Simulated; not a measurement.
# CsHgP3O6, r2SCAN: a self-consistent calculation at fixed positions

Program: an electronic-structure code (development build), plane waves with its own PAW datasets. The cell is a known structure type with other elements put in, then strained and with its atoms displaced. It was generated, and needn't be a real material.

## Input

Lengths are in Å, energies in eV and positions fractional. Keys for the starting density, mixing and convergence are left out.

```yaml
crystal:
  lattice:
    - [5.586081, 0.021648, -0.11138]
    - [0.021648, 5.658635, -0.058079]
    - [-0.11138, -0.058079, 5.659397]
  atoms:
    - { symbol: Cs, position: [0.000208, 0.002932, 0.002302] }
    - { symbol: Hg, position: [0.489341, 0.500312, 0.501724] }
    - { symbol: P, position: [0.997462, 0.500069, 0.494184] }
    - { symbol: P, position: [0.500425, 0.991963, 0.495753] }
    - { symbol: P, position: [0.499394, 0.500292, 0.996213] }
    - { symbol: O, position: [0.001529, 0.240841, 0.504295] }
    - { symbol: O, position: [0.006195, 0.766177, 0.499984] }
    - { symbol: O, position: [0.503242, 0.004787, 0.243968] }
    - { symbol: O, position: [0.507453, 0.997292, 0.763299] }
    - { symbol: O, position: [0.243064, 0.494534, 0.996827] }
    - { symbol: O, position: [0.765657, 0.497451, 0.002126] }
kpoints:
  mp_grid: { grid: [3, 3, 3], shift: [0.5, 0.0, 0.0] }
magnetization:
  spin_polarized: false
scf:
  occupations: { method: fermi_dirac }
  lower_state_search: "off"
hamiltonian:
  pseudopotentials: { kind: paw }
  xc: r2scan
basis:
  ecutwfc: 500
```

## Result

- Free energy: -25197.6952 eV per cell, -2290.6996 eV per atom (its zero depends on the PAW datasets)
- Energy extrapolated to zero smearing: -25197.6495 eV per cell
- Valence electrons: 80
- k-points at the start of the run: 14
- Spin: not polarised

Electrons near each atom are the smooth valence density's integral over a sphere (radii in Å: Cs 1.40, Hg 1.40, P 1.39, O 0.95). The spheres may overlap, only waves up to 11 Å⁻¹ are summed, and the values aren't ionic charges.

| Atom | Electrons |
|---|---|
| Cs 1 | 6.72 |
| Hg 2 | 18.63 |
| P 3 | 7.38 |
| P 4 | 7.56 |
| P 5 | 7.69 |
| O 6 | 5.84 |
| O 7 | 5.79 |
| O 8 | 5.89 |
| O 9 | 5.79 |
| O 10 | 5.89 |
| O 11 | 5.82 |

Long-wave Fourier components of the smooth valence density, as its integral over the cell times exp(-iG·r), in electrons:

| h k l | d, Å | Re | Im |
|---|---|---|---|
| 0 1 0 | 5.658 | -13.5 | -0.25 |
| 0 0 1 | 5.655 | -13.7 | 0.14 |
| 1 0 0 | 5.583 | -13.5 | -1.01 |
| 1 0 -1 | 4.054 | 7.17 | 1.41 |
| 0 1 -1 | 4.041 | 7.03 | -0.22 |
| 1 1 0 | 3.988 | 7.17 | 1.05 |
| 1 -1 0 | 3.960 | 7.02 | 1.52 |
| 0 1 1 | 3.960 | 6.72 | -0.78 |
| 1 0 1 | 3.897 | 7.03 | 1.01 |
| 1 1 -1 | 3.326 | -6.35 | -1.02 |
| 1 -1 -1 | 3.265 | -5.32 | -1.18 |
| 1 -1 1 | 3.223 | -6.65 | -0.53 |
| 1 1 1 | 3.196 | -6.46 | -0.41 |
| 0 2 0 | 2.829 | 27.2 | 0.70 |

This state isn't known to be the ground state.
